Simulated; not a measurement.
# GaCl, PBE: a self-consistent calculation at fixed positions

Program: an electronic-structure code (development build), plane waves with its own PAW datasets. The cell is a known structure type with other elements put in, at an estimated volume. It was generated, and needn't be a real material.

## Input

Lengths are in Å, energies in eV and positions fractional. Keys for the starting density, mixing and convergence are left out.

```yaml
crystal:
  lattice:
    - [3.600899, 0.0, 0.0]
    - [0.0, 3.600899, 0.0]
    - [0.0, 0.0, 3.600899]
  atoms:
    - { symbol: Ga, position: [0.0, 0.0, 0.0] }
    - { symbol: Cl, position: [0.5, 0.5, 0.5] }
kpoints:
  mp_grid: { grid: [5, 5, 5], shift: [0.0, 0.0, 0.0] }
magnetization:
  spin_polarized: false
scf:
  occupations: { method: fermi_dirac }
  lower_state_search: "off"
hamiltonian:
  pseudopotentials: { kind: paw }
  xc: pbe
basis:
  ecutwfc: 420
```

## Result

- Free energy: -4863.7578 eV per cell, -2431.8789 eV per atom (its zero depends on the PAW datasets)
- Energy extrapolated to zero smearing: -4863.7578 eV per cell
- Valence electrons: 20
- k-points at the start of the run: 10
- Spin: not polarised

Electrons near each atom are the smooth valence density's integral over a sphere (radii in Å: Ga 1.40, Cl 1.28). The spheres may overlap, only waves up to 11 Å⁻¹ are summed, and the values aren't ionic charges.

| Atom | Electrons |
|---|---|
| Ga 1 | 11.43 |
| Cl 2 | 6.17 |

Long-wave Fourier components of the smooth valence density, as the integral over the cell of the density times exp(-iG·r), in electrons:

| h k l | d, Å | Re | Im |
|---|---|---|---|
| 0 0 1 | 3.601 | 5.43 | 0.00 |
| 0 1 0 | 3.601 | 5.43 | 0.00 |
| 1 0 0 | 3.601 | 5.43 | 0.00 |
| 0 1 1 | 2.546 | 10.9 | 0.00 |
| 0 1 -1 | 2.546 | 10.9 | 0.00 |
| 1 0 1 | 2.546 | 10.9 | 0.00 |
| 1 0 -1 | 2.546 | 10.9 | 0.00 |
| 1 1 0 | 2.546 | 10.9 | 0.00 |
| 1 -1 0 | 2.546 | 10.9 | 0.00 |
| 1 1 1 | 2.079 | 5.67 | 0.00 |
| 1 1 -1 | 2.079 | 5.67 | 0.00 |
| 1 -1 1 | 2.079 | 5.67 | 0.00 |
| 1 -1 -1 | 2.079 | 5.67 | 0.00 |
| 0 0 2 | 1.800 | 7.28 | 0.00 |

This state isn't known to be the ground state.
